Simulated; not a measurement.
# Pd4Te4Se4, PBE: a self-consistent calculation at fixed positions

Program: an electronic-structure code (development build), plane waves with its own PAW datasets. The cell is a slab in vacuum. It was generated, and needn't be a real material.

## Input

Lengths are in Å, energies in eV and positions fractional. Keys for the starting density, mixing and convergence are left out.

```yaml
crystal:
  lattice:
    - [6.600761, 0.0, 0.0]
    - [-0.163226, 6.53275, 0.0]
    - [0.0, 0.0, 17.084679]
  atoms:
    - { symbol: Pd, position: [0.99826, 0.026811, 0.10085], spin: 1.0 }
    - { symbol: Pd, position: [0.98985, 0.543868, 0.300333], spin: 1.0 }
    - { symbol: Pd, position: [0.53817, 0.042074, 0.289972], spin: 1.0 }
    - { symbol: Pd, position: [0.474991, 0.516536, 0.088146], spin: 1.0 }
    - { symbol: Te, position: [0.665561, 0.590046, 0.339557], spin: 0.0 }
    - { symbol: Te, position: [0.393959, 0.146826, 0.056919], spin: 0.0 }
    - { symbol: Te, position: [0.889543, 0.376003, 0.149404], spin: 0.0 }
    - { symbol: Te, position: [0.127312, 0.910181, 0.247519], spin: 0.0 }
    - { symbol: Se, position: [0.394795, 0.413167, 0.244057], spin: 0.0 }
    - { symbol: Se, position: [0.605462, 0.927262, 0.141565], spin: 0.0 }
    - { symbol: Se, position: [0.088175, 0.631813, 0.079793], spin: 0.0 }
    - { symbol: Se, position: [0.852988, 0.101696, 0.33935], spin: 0.0 }
kpoints:
  mp_grid: { grid: [3, 3, 1], shift: [0.5, 0.5, 0.0] }
magnetization:
  spin_polarized: true
scf:
  occupations: { method: gaussian, width: 0.0867 }
hamiltonian:
  pseudopotentials: { kind: paw }
  xc: pbe
basis:
  ecutwfc: 420
```

## Result

- Free energy: -77686.5445 eV per cell, -6473.8787 eV per atom (its zero depends on the PAW datasets)
- Energy extrapolated to zero smearing: -77686.5257 eV per cell
- Valence electrons: 200
- k-points at the start of the run: 5
- Spin: collinear, with every site's spin moment under 0.01 μB

Electrons near each atom are the smooth valence density's integral over a sphere (radii in Å: Pd 1.40, Te 1.40, Se 1.40). The spheres may overlap, only waves up to 11 Å⁻¹ are summed, and the values aren't ionic charges.

| Atom | Electrons |
|---|---|
| Pd 1 | 17.24 |
| Pd 2 | 17.40 |
| Pd 3 | 17.25 |
| Pd 4 | 17.13 |
| Te 5 | 14.16 |
| Te 6 | 14.12 |
| Te 7 | 14.12 |
| Te 8 | 13.99 |
| Se 9 | 14.82 |
| Se 10 | 14.94 |
| Se 11 | 15.01 |
| Se 12 | 15.00 |

Long-wave Fourier components of the smooth valence density, as the integral over the cell of the density times exp(-iG·r), in electrons:

| h k l | d, Å | Re | Im |
|---|---|---|---|
| 0 0 1 | 17.085 | 51.2 | -150 |
| 0 0 2 | 8.542 | -46.9 | -39.0 |
| 1 0 0 | 6.599 | 1.25 | 8.86 |
| 0 1 0 | 6.533 | 0.87 | -5.95 |
| 1 0 1 | 6.155 | 8.73 | -22.8 |
| 1 0 -1 | 6.155 | -15.0 | -17.2 |
| 0 1 1 | 6.102 | -1.97 | -4.21 |
| 0 1 -1 | 6.102 | 4.78 | -2.27 |
| 0 0 3 | 5.695 | 24.3 | -22.2 |
| 1 0 2 | 5.222 | -23.1 | -10.3 |
| 1 0 -2 | 5.222 | 17.9 | -12.0 |
| 0 1 2 | 5.189 | -3.28 | -2.30 |
| 0 1 -2 | 5.189 | 0.18 | 2.27 |
| 1 -1 0 | 4.702 | -3.76 | -4.76 |

This state isn't known to be the ground state.
